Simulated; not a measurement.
# Zr2, PBE: a self-consistent calculation at fixed positions

Program: an electronic-structure code (development build), plane waves with its own PAW datasets. The cell is a known structure type with other elements put in, at an estimated volume. It was generated, and needn't be a real material.

## Input

Lengths are in Å, energies in eV and positions fractional. Keys for the starting density, mixing and convergence are left out.

```yaml
crystal:
  lattice:
    - [1.501834, 2.60125, 0.0]
    - [-1.501834, 2.60125, 0.0]
    - [0.0, 0.0, 4.752387]
  atoms:
    - { symbol: Zr, position: [0.33333, 0.33334, 0.25] }
    - { symbol: Zr, position: [0.66666, 0.66667, 0.75] }
kpoints:
  mp_grid: { grid: [7, 7, 4], shift: [0.0, 0.0, 0.5] }
magnetization:
  spin_polarized: false
scf:
  occupations: { method: fermi_dirac }
  lower_state_search: "off"
hamiltonian:
  pseudopotentials: { kind: paw }
  xc: pbe
basis:
  ecutwfc: 420
```

## Result

- Free energy: -8366.8725 eV per cell, -4183.4363 eV per atom (its zero depends on the PAW datasets)
- Energy extrapolated to zero smearing: -8366.8426 eV per cell
- Valence electrons: 24
- k-points at the start of the run: 16
- Spin: not polarised

Electrons near each atom are the smooth valence density's integral over a sphere (radii in Å: Zr 1.40). The spheres may overlap, only waves up to 11 Å⁻¹ are summed, and the values aren't ionic charges.

| Atom | Electrons |
|---|---|
| Zr 1 | 10.47 |
| Zr 2 | 10.47 |

Long-wave Fourier components of the smooth valence density, as its integral over the cell times exp(-iG·r), in electrons:

| h k l | d, Å | Re | Im |
|---|---|---|---|
| 0 1 0 | 2.601 | -4.98 | 0.00 |
| 1 0 0 | 2.601 | -4.98 | 0.00 |
| 1 1 0 | 2.601 | -4.98 | 0.00 |
| 0 0 2 | 2.376 | -8.63 | 0.00 |
| 0 1 1 | 2.282 | -6.94 | 0.00 |
| 0 1 -1 | 2.282 | 6.94 | 0.00 |
| 1 0 1 | 2.282 | -6.94 | 0.00 |
| 1 0 -1 | 2.282 | 6.94 | 0.00 |
| 1 1 1 | 2.282 | 6.94 | 0.00 |
| 1 1 -1 | 2.282 | -6.94 | 0.00 |
| 0 1 2 | 1.754 | 2.41 | 0.00 |
| 0 1 -2 | 1.754 | 2.41 | 0.00 |
| 1 0 2 | 1.754 | 2.41 | 0.00 |
| 1 0 -2 | 1.754 | 2.41 | 0.00 |

This state isn't known to be the ground state.
